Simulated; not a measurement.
# SeCs2As6, a composed functional: a self-consistent calculation at fixed positions

Program: an electronic-structure code (development build), plane waves with its own PAW datasets. The cell is a known structure type with other elements put in, at an estimated volume, with no exact symmetry. It was generated, and needn't be a real material.

## Input

Lengths are in Å, energies in eV and positions fractional. Keys for the starting density, mixing and convergence are left out.

```yaml
crystal:
  lattice:
    - [-0.00719476, 4.81893455, 4.80227624]
    - [4.82915205, 0.00139366, 4.79368781]
    - [4.86602783, 4.84722091, -0.03548212]
  atoms:
    - { symbol: Se, position: [0.006136, 0.993017, 0.995601] }
    - { symbol: Cs, position: [0.242078, 0.265722, 0.227945] }
    - { symbol: Cs, position: [0.751472, 0.755221, 0.739508] }
    - { symbol: As, position: [0.784639, 0.217552, 0.250008] }
    - { symbol: As, position: [0.225403, 0.754995, 0.24407] }
    - { symbol: As, position: [0.243223, 0.758193, 0.762033] }
    - { symbol: As, position: [0.761333, 0.250405, 0.769235] }
    - { symbol: As, position: [0.214274, 0.217334, 0.781] }
    - { symbol: As, position: [0.760206, 0.762828, 0.246508] }
kpoints:
  mp_grid: { grid: [3, 3, 3], shift: [0.5, 0.0, 0.0] }
magnetization:
  spin_polarized: false
scf:
  occupations: { method: fermi_dirac }
  lower_state_search: "off"
hamiltonian:
  pseudopotentials: { kind: paw }
  xc: { exchange: { pbe: 0.83, slater: 0.17 }, correlation: pbe }
basis:
  ecutwfc: 420
```

## Result

- Free energy: -45718.1376 eV per cell, -5079.7931 eV per atom (its zero depends on the PAW datasets)
- Energy extrapolated to zero smearing: -45718.0038 eV per cell
- Valence electrons: 124
- k-points at the start of the run: 14
- Spin: not polarised

Electrons near each atom are the smooth valence density's integral over a sphere (radii in Å: Se 1.40, Cs 1.40, As 1.40). The spheres may overlap, only waves up to 11 Å⁻¹ are summed, and the values aren't ionic charges.

| Atom | Electrons |
|---|---|
| Se 1 | 16.27 |
| Cs 2 | 6.76 |
| Cs 3 | 6.76 |
| As 4 | 13.90 |
| As 5 | 13.96 |
| As 6 | 13.96 |
| As 7 | 13.93 |
| As 8 | 14.21 |
| As 9 | 13.91 |

Long-wave Fourier components of the smooth valence density, as its integral over the cell times exp(-iG·r), in electrons:

| h k l | d, Å | Re | Im |
|---|---|---|---|
| 0 0 1 | 5.619 | 20.3 | 0.07 |
| 1 0 0 | 5.576 | 24.4 | -0.40 |
| 1 1 1 | 5.565 | 23.7 | 0.60 |
| 0 1 0 | 5.563 | 20.9 | 1.14 |
| 0 1 1 | 4.851 | 27.3 | -2.50 |
| 1 0 1 | 4.832 | 27.4 | -4.82 |
| 1 1 0 | 4.816 | 28.3 | -2.52 |
| 1 1 2 | 3.434 | -1.82 | 4.36 |
| 1 0 -1 | 3.433 | -1.33 | -2.02 |
| 0 1 -1 | 3.421 | -1.86 | -2.26 |
| 1 -1 0 | 3.413 | -1.44 | 2.21 |
| 1 2 1 | 3.402 | -1.35 | -2.91 |
| 2 1 1 | 3.402 | -0.69 | -5.74 |
| 0 1 2 | 2.936 | 10.6 | 0.57 |

This state isn't known to be the ground state.
